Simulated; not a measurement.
# Ni2La3N3B2Nb2P2Se2, LDA: a self-consistent calculation at fixed positions

Program: an electronic-structure code (development build), plane waves with its own PAW datasets. The cell is a stack of two films. It was generated, and needn't be a real material.

## Input

Lengths are in Å, energies in eV and positions fractional. Keys for the starting density, mixing and convergence are left out.

```yaml
crystal:
  lattice:
    - [4.28343, 0.042224, 0.023864]
    - [-2.058237, 8.584852, -0.011992]
    - [0.041908, -5.3e-05, 7.678493]
  atoms:
    - { symbol: Ni, position: [0.643175, 0.456513, 0.50658] }
    - { symbol: Ni, position: [0.143747, 0.405971, 0.239127] }
    - { symbol: La, position: [0.807366, 0.658705, 0.18335] }
    - { symbol: La, position: [0.034322, 0.163153, 0.029546] }
    - { symbol: "N", position: [0.297614, 0.661452, 0.430679] }
    - { symbol: "N", position: [0.524347, 0.185694, 0.292144] }
    - { symbol: "N", position: [0.874963, 0.904625, 0.102432] }
    - { symbol: La, position: [0.404629, 0.931454, 0.342624] }
    - { symbol: B, position: [0.176329, 0.504187, 0.471786] }
    - { symbol: B, position: [0.596299, 0.349137, 0.247101] }
    - { symbol: Nb, position: [0.626546, 0.625549, 0.746712] }
    - { symbol: Nb, position: [0.863217, 0.050868, 0.656231] }
    - { symbol: P, position: [0.479355, 0.905468, 0.87676] }
    - { symbol: P, position: [0.047569, 0.908063, 0.882611] }
    - { symbol: Se, position: [0.042382, 0.432204, 0.76309] }
    - { symbol: Se, position: [0.406711, 0.231374, 0.610438] }
kpoints:
  mp_grid: { grid: [4, 2, 3], shift: [0.0, 0.0, 0.5] }
magnetization:
  spin_polarized: false
scf:
  occupations: { method: fermi_dirac, width: 0.0139 }
  lower_state_search: "off"
hamiltonian:
  pseudopotentials: { kind: paw }
  xc: lda
total_charge: 1
basis:
  ecutwfc: 420
```

## Result

- Free energy: -52311.5557 eV per cell, -3269.4722 eV per atom (its zero depends on the PAW datasets)
- Energy extrapolated to zero smearing: -52311.5517 eV per cell
- Valence electrons: 157
- k-points at the start of the run: 14
- Spin: not polarised

Electrons near each atom are the smooth valence density's integral over a sphere (radii in Å: Ni 1.38, La 1.40, N 1.02, B 1.15, Nb 1.40, P 1.39, Se 1.40). The spheres may overlap, only waves up to 11 Å⁻¹ are summed, and the values aren't ionic charges.

| Atom | Electrons |
|---|---|
| Ni 1 | 18.13 |
| Ni 2 | 17.81 |
| La 3 | 8.35 |
| La 4 | 8.45 |
| N 5 | 4.90 |
| N 6 | 4.92 |
| N 7 | 4.97 |
| La 8 | 8.36 |
| B 9 | 3.46 |
| B 10 | 3.27 |
| Nb 11 | 11.07 |
| Nb 12 | 11.42 |
| P 13 | 5.15 |
| P 14 | 5.81 |
| Se 15 | 15.05 |
| Se 16 | 15.23 |

Long-wave Fourier components of the smooth valence density, as its integral over the cell times exp(-iG·r), in electrons:

| h k l | d, Å | Re | Im |
|---|---|---|---|
| 0 1 0 | 8.605 | -25.3 | -22.0 |
| 0 0 1 | 7.678 | -23.3 | 4.75 |
| 0 1 -1 | 5.729 | 14.0 | 9.98 |
| 0 1 1 | 5.728 | 20.1 | 15.1 |
| 0 2 0 | 4.302 | 21.7 | 12.5 |
| 1 0 0 | 4.175 | 1.23 | 1.43 |
| 1 -1 0 | 4.137 | 12.5 | 3.88 |
| 0 0 2 | 3.839 | -22.2 | -15.4 |
| 0 2 -1 | 3.754 | -21.2 | -4.10 |
| 0 2 1 | 3.753 | 4.56 | 4.77 |
| 1 0 1 | 3.684 | 16.2 | -3.04 |
| 1 -1 1 | 3.658 | 3.30 | 26.1 |
| 1 0 -1 | 3.651 | 39.2 | -1.40 |
| 1 -1 -1 | 3.626 | -0.35 | 11.1 |

This state isn't known to be the ground state.
